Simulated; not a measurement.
# Au4Zr2, PBE: a self-consistent calculation at fixed positions

Program: an electronic-structure code (development build), plane waves with its own PAW datasets. The cell is a known structure type with other elements put in, then strained and with its atoms displaced. It was generated, and needn't be a real material.

## Input

Lengths are in Å, energies in eV and positions fractional. Keys for the starting density, mixing and convergence are left out.

```yaml
crystal:
  lattice:
    - [5.704081, -0.008911, -0.004727]
    - [-0.008911, 5.692039, 0.012618]
    - [-0.003161, 0.008438, 3.806557]
  atoms:
    - { symbol: Au, position: [0.307545, 0.309178, 0.004716] }
    - { symbol: Au, position: [0.196304, 0.808195, 0.494049] }
    - { symbol: Au, position: [0.69344, 0.694894, 0.012889] }
    - { symbol: Au, position: [0.808751, 0.185926, 0.501769] }
    - { symbol: Zr, position: [0.999285, 0.001248, 0.006156] }
    - { symbol: Zr, position: [0.505627, 0.498202, 0.493481] }
kpoints:
  mp_grid: { grid: [3, 3, 5], shift: [0.0, 0.0, 0.0] }
magnetization:
  spin_polarized: false
scf:
  occupations: { method: fermi_dirac, width: 0.1449 }
  lower_state_search: "off"
hamiltonian:
  pseudopotentials: { kind: paw }
  xc: pbe
basis:
  ecutwfc: 420
```

## Result

- Free energy: -60959.5339 eV per cell, -10159.9223 eV per atom (its zero depends on the PAW datasets)
- Energy extrapolated to zero smearing: -60959.4135 eV per cell
- Valence electrons: 100
- k-points at the start of the run: 23
- Spin: not polarised

Electrons near each atom are the smooth valence density's integral over a sphere (radii in Å: Au 1.40, Zr 1.40). The spheres may overlap, only waves up to 11 Å⁻¹ are summed, and the values aren't ionic charges.

| Atom | Electrons |
|---|---|
| Au 1 | 18.18 |
| Au 2 | 18.16 |
| Au 3 | 18.20 |
| Au 4 | 18.21 |
| Zr 5 | 10.88 |
| Zr 6 | 10.84 |

Long-wave Fourier components of the smooth valence density, as its integral over the cell times exp(-iG·r), in electrons:

| h k l | d, Å | Re | Im |
|---|---|---|---|
| 1 0 0 | 5.704 | -0.15 | 0.23 |
| 0 1 0 | 5.692 | 0.77 | 0.20 |
| 1 -1 0 | 4.035 | 23.0 | 0.73 |
| 1 1 0 | 4.023 | 22.6 | 0.20 |
| 0 0 1 | 3.807 | -0.04 | -2.52 |
| 0 1 1 | 3.171 | -4.10 | 0.30 |
| 1 0 -1 | 3.169 | -4.59 | -0.45 |
| 1 0 1 | 3.164 | -4.51 | 0.32 |
| 0 1 -1 | 3.158 | -6.40 | -0.44 |
| 2 0 0 | 2.852 | -22.4 | 0.30 |
| 0 2 0 | 2.846 | -21.4 | -0.12 |
| 1 -1 -1 | 2.775 | 38.1 | 1.39 |
| 1 1 1 | 2.768 | -38.3 | 0.53 |
| 1 -1 1 | 2.763 | 37.3 | -1.45 |

This state isn't known to be the ground state.
